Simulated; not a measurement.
# ScGaNi2, PBE: a self-consistent calculation at fixed positions

Program: an electronic-structure code (development build), plane waves with its own PAW datasets. The cell is strained, with displaced atoms. It was generated, and needn't be a real material.

## Input

Lengths are in Å, energies in eV and positions fractional. Keys for the starting density, mixing and convergence are left out.

```yaml
crystal:
  lattice:
    - [0.031485, 3.040232, 3.087936]
    - [2.996083, 0.03753, 3.081891]
    - [3.014682, 3.052785, 0.018931]
  atoms:
    - { symbol: Sc, position: [0.501727, 0.538152, 0.518981] }
    - { symbol: Ga, position: [0.092852, 0.953423, 0.974687] }
    - { symbol: Ni, position: [0.260213, 0.355042, 0.21184] }
    - { symbol: Ni, position: [0.731486, 0.704264, 0.799636] }
kpoints:
  mp_grid: { grid: [5, 5, 5], shift: [0.5, 0.0, 0.0] }
magnetization:
  spin_polarized: false
scf:
  occupations: { method: fermi_dirac }
  lower_state_search: "off"
hamiltonian:
  pseudopotentials: { kind: paw }
  xc: pbe
basis:
  ecutwfc: 420
```

## Result

- Free energy: -17599.2509 eV per cell, -4399.8127 eV per atom (its zero depends on the PAW datasets)
- Energy extrapolated to zero smearing: -17599.2140 eV per cell
- Valence electrons: 60
- k-points at the start of the run: 63
- Spin: not polarised

Electrons near each atom are the smooth valence density's integral over a sphere (radii in Å: Sc 1.40, Ga 1.40, Ni 1.38). The spheres may overlap, only waves up to 11 Å⁻¹ are summed, and the values aren't ionic charges.

| Atom | Electrons |
|---|---|
| Sc 1 | 9.94 |
| Ga 2 | 12.58 |
| Ni 3 | 17.96 |
| Ni 4 | 17.87 |

Long-wave Fourier components of the smooth valence density, as the integral over the cell of the density times exp(-iG·r), in electrons:

| h k l | d, Å | Re | Im |
|---|---|---|---|
| 1 1 1 | 3.533 | 11.3 | -0.31 |
| 0 0 1 | 3.504 | 10.6 | 2.14 |
| 1 0 0 | 3.484 | -1.60 | -5.41 |
| 0 1 0 | 3.475 | -10.7 | 7.02 |
| 1 1 0 | 3.075 | -7.86 | -0.54 |
| 1 0 1 | 3.027 | -12.3 | -4.39 |
| 0 1 1 | 2.989 | -12.0 | 7.68 |
| 2 1 1 | 2.166 | 30.1 | -9.97 |
| 0 1 -1 | 2.149 | 27.7 | -2.00 |
| 1 2 1 | 2.148 | 25.7 | -7.36 |
| 1 1 2 | 2.145 | 32.7 | -6.94 |
| 1 0 -1 | 2.139 | 30.3 | -3.15 |
| 1 -1 0 | 2.110 | 28.7 | -0.20 |
| 2 2 1 | 1.856 | -10.9 | 4.62 |

This state isn't known to be the ground state. Spin polarisation was switched off, and a magnetic state may lie much lower.
